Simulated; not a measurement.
# Be4Te4, PBE: a self-consistent calculation at fixed positions

Program: an electronic-structure code (development build), plane waves with its own PAW datasets. The cell is strained, with displaced atoms. It was generated, and needn't be a real material.

## Input

Lengths are in Å, energies in eV and positions fractional. Keys for the starting density, mixing and convergence are left out.

```yaml
crystal:
  lattice:
    - [-5.462221, -0.036644, -0.076975]
    - [0.076975, -0.08601, 5.470956]
    - [2.806242, 5.525387, 2.687955]
  atoms:
    - { symbol: Be, position: [0.976445, 0.005317, 0.980113] }
    - { symbol: Be, position: [0.499194, 0.488228, 0.002703] }
    - { symbol: Be, position: [0.707107, 0.741681, 0.519054] }
    - { symbol: Be, position: [0.326905, 0.250251, 0.493738] }
    - { symbol: Te, position: [0.889608, 0.100623, 0.208373] }
    - { symbol: Te, position: [0.354486, 0.599009, 0.283539] }
    - { symbol: Te, position: [0.574986, 0.881114, 0.66651] }
    - { symbol: Te, position: [0.090312, 0.394438, 0.676894] }
kpoints:
  mp_grid: { grid: [4, 4, 3], shift: [0.5, 0.5, 0.5] }
magnetization:
  spin_polarized: false
scf:
  occupations: { method: fermi_dirac }
  lower_state_search: "off"
hamiltonian:
  pseudopotentials: { kind: paw }
  xc: pbe
basis:
  ecutwfc: 420
```

## Result

- Free energy: -28287.2011 eV per cell, -3535.9001 eV per atom (its zero depends on the PAW datasets)
- Energy extrapolated to zero smearing: -28287.1993 eV per cell
- Valence electrons: 72
- k-points at the start of the run: 24
- Spin: not polarised

Electrons near each atom are the smooth valence density's integral over a sphere (radii in Å: Be 1.31, Te 1.40). The spheres may overlap, only waves up to 11 Å⁻¹ are summed, and the values aren't ionic charges.

| Atom | Electrons |
|---|---|
| Be 1 | 2.14 |
| Be 2 | 1.57 |
| Be 3 | 2.96 |
| Be 4 | 2.89 |
| Te 5 | 14.36 |
| Te 6 | 14.51 |
| Te 7 | 14.66 |
| Te 8 | 14.25 |

Long-wave Fourier components of the smooth valence density, as its integral over the cell times exp(-iG·r), in electrons:

| h k l | d, Å | Re | Im |
|---|---|---|---|
| 0 0 1 | 5.548 | -12.0 | -2.19 |
| 0 1 0 | 4.967 | -0.78 | 0.52 |
| 1 0 -1 | 4.926 | 7.10 | 6.37 |
| 1 0 0 | 4.872 | 0.56 | -2.70 |
| 0 1 1 | 4.844 | 4.00 | -5.04 |
| 1 -1 -1 | 3.920 | 1.39 | 0.43 |
| 1 1 0 | 3.810 | -0.02 | 0.13 |
| 1 -1 0 | 3.220 | -1.37 | 38.5 |
| 1 1 -1 | 3.188 | 5.66 | 37.3 |
| 1 -1 -2 | 3.183 | -12.5 | -32.4 |
| 0 1 -1 | 3.109 | 4.08 | -3.02 |
| 1 1 1 | 3.095 | 18.3 | -33.7 |
| 1 0 -2 | 3.082 | -8.29 | 7.71 |
| 1 0 1 | 3.042 | 3.63 | 1.83 |

This state isn't known to be the ground state.
